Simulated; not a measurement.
# NiO2N, revPBE: a self-consistent calculation at fixed positions

Program: an electronic-structure code (development build), plane waves with its own PAW datasets. The system is an isolated atom, molecule or cluster in a periodic box.

## Input

Lengths are in Å, energies in eV and positions fractional. Keys for the starting density, mixing and convergence are left out.

```yaml
crystal:
  lattice:
    - [12.138578, 0.0, 0.0]
    - [0.0, 11.066749, 0.0]
    - [0.0, 0.0, 11.434944]
  atoms:
    - { symbol: Ni, position: [0.476388943, 0.492500988, 0.52312623], spin: 2 }
    - { symbol: O, position: [0.442296559, 0.579456937, 0.407001965] }
    - { symbol: O, position: [0.383409378, 0.420543063, 0.592998035] }
    - { symbol: "N", position: [0.616590622, 0.483467215, 0.569789486] }
kpoints:
  mp_grid: { grid: [1, 1, 1], shift: [0.0, 0.0, 0.0] }
magnetization:
  spin_polarized: true
scf:
  occupations: { method: fermi_dirac, width: 0.0795 }
hamiltonian:
  pseudopotentials: { kind: paw }
  xc: revpbe
total_charge: -1
basis:
  ecutwfc: 420
```

## Result

- Free energy: -7361.3039 eV per cell, -1840.3260 eV per atom (its zero depends on the PAW datasets)
- Energy extrapolated to zero smearing: -7361.2986 eV per cell
- Valence electrons: 36
- k-points at the start of the run: 1
- Spin: collinear
- Total spin moment of the cell: about 0.0 μB

Electrons near each atom are the smooth valence density's integral over a sphere (radii in Å: Ni 1.38, O 0.95, N 1.02). The spheres may overlap, only waves up to 11 Å⁻¹ are summed, and the values aren't ionic charges. The spin moments are the program's own, from other spheres that don't overlap.

| Atom | Electrons | Spin moment, μB |
|---|---|---|
| Ni 1 | 19.37 | 0.43 |
| O 2 | 5.50 | 0.39 |
| O 3 | 5.60 | 0.35 |
| N 4 | 4.43 | -0.95 |

Long-wave Fourier components of the smooth valence density, as its integral over the cell times exp(-iG·r), in electrons:

| h k l | d, Å | Re | Im |
|---|---|---|---|
| 1 0 0 | 12.139 | -31.5 | -5.50 |
| 0 0 1 | 11.435 | -32.2 | 4.69 |
| 0 1 0 | 11.067 | -33.3 | -1.33 |
| 1 0 1 | 8.323 | 28.4 | 1.30 |
| 1 0 -1 | 8.323 | 28.5 | 7.97 |
| 1 1 0 | 8.178 | 28.7 | 5.22 |
| 1 -1 0 | 8.178 | 30.0 | 4.03 |
| 0 1 1 | 7.952 | 33.6 | -3.29 |
| 0 1 -1 | 7.952 | 26.4 | 5.77 |
| 1 1 1 | 6.652 | -28.9 | -2.74 |
| 1 1 -1 | 6.652 | -23.3 | -6.38 |
| 1 -1 1 | 6.652 | -24.1 | 1.50 |
| 1 -1 -1 | 6.652 | -30.2 | -8.09 |
| 2 0 0 | 6.069 | 21.0 | 9.75 |

This state isn't known to be the ground state.
